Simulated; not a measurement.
# TbRh, a composed functional: a self-consistent calculation at fixed positions

Program: an electronic-structure code (development build), plane waves with its own PAW datasets. The cell is a known structure type with other elements put in, at an estimated volume. It was generated, and needn't be a real material.

## Input

Lengths are in Å, energies in eV and positions fractional. Keys for the starting density, mixing and convergence are left out.

```yaml
crystal:
  lattice:
    - [3.453317, 0.0, 0.0]
    - [0.0, 3.453317, 0.0]
    - [0.0, 0.0, 3.453317]
  atoms:
    - { symbol: Tb, position: [0.0, 0.0, 0.0] }
    - { symbol: Rh, position: [0.5, 0.5, 0.5] }
kpoints:
  mp_grid: { grid: [3, 3, 3], shift: [0, 0, 0] }
magnetization:
  spin_polarized: false
scf:
  occupations: { method: gaussian, width: 0.0367 }
hamiltonian:
  pseudopotentials: { kind: paw }
  xc: { exchange: pbe, correlation: pbe, exx: { coeff: 0.398 } }
basis:
  ecutwfc: 420
```

## Result

The hybrid ran on the mesh above. Its free energy and density were then corrected to a 5×5×5 mesh, by adding the change that a PBE run showed between the two meshes.

- Free energy: -16343.9442 eV per cell, -8171.9721 eV per atom (its zero depends on the PAW datasets)
- Valence electrons: 36
- Spin: not polarised

Electrons near each atom are the smooth valence density's integral over a sphere (radii in Å: Tb 1.40, Rh 1.40). The spheres may overlap, only waves up to 11 Å⁻¹ are summed, and the values aren't ionic charges.

| Atom | Electrons |
|---|---|
| Tb 1 | 16.73 |
| Rh 2 | 16.30 |

Long-wave Fourier components of the smooth valence density, as its integral over the cell times exp(-iG·r), in electrons:

| h k l | d, Å | Re | Im |
|---|---|---|---|
| 0 0 1 | 3.453 | 0.66 | 0.00 |
| 0 1 0 | 3.453 | 0.66 | 0.00 |
| 1 0 0 | 3.453 | 0.66 | 0.00 |
| 0 1 1 | 2.442 | 18.3 | 0.00 |
| 0 1 -1 | 2.442 | 18.3 | 0.00 |
| 1 0 1 | 2.442 | 18.3 | 0.00 |
| 1 0 -1 | 2.442 | 18.3 | 0.00 |
| 1 1 0 | 2.442 | 18.3 | 0.00 |
| 1 -1 0 | 2.442 | 18.3 | 0.00 |
| 1 1 1 | 1.994 | 1.04 | 0.00 |
| 1 1 -1 | 1.994 | 1.04 | 0.00 |
| 1 -1 1 | 1.994 | 1.04 | 0.00 |
| 1 -1 -1 | 1.994 | 1.04 | 0.00 |
| 0 0 2 | 1.727 | 11.2 | 0.00 |

A later search on this cell and these settings reached a lower state, so the state above isn't the ground state.
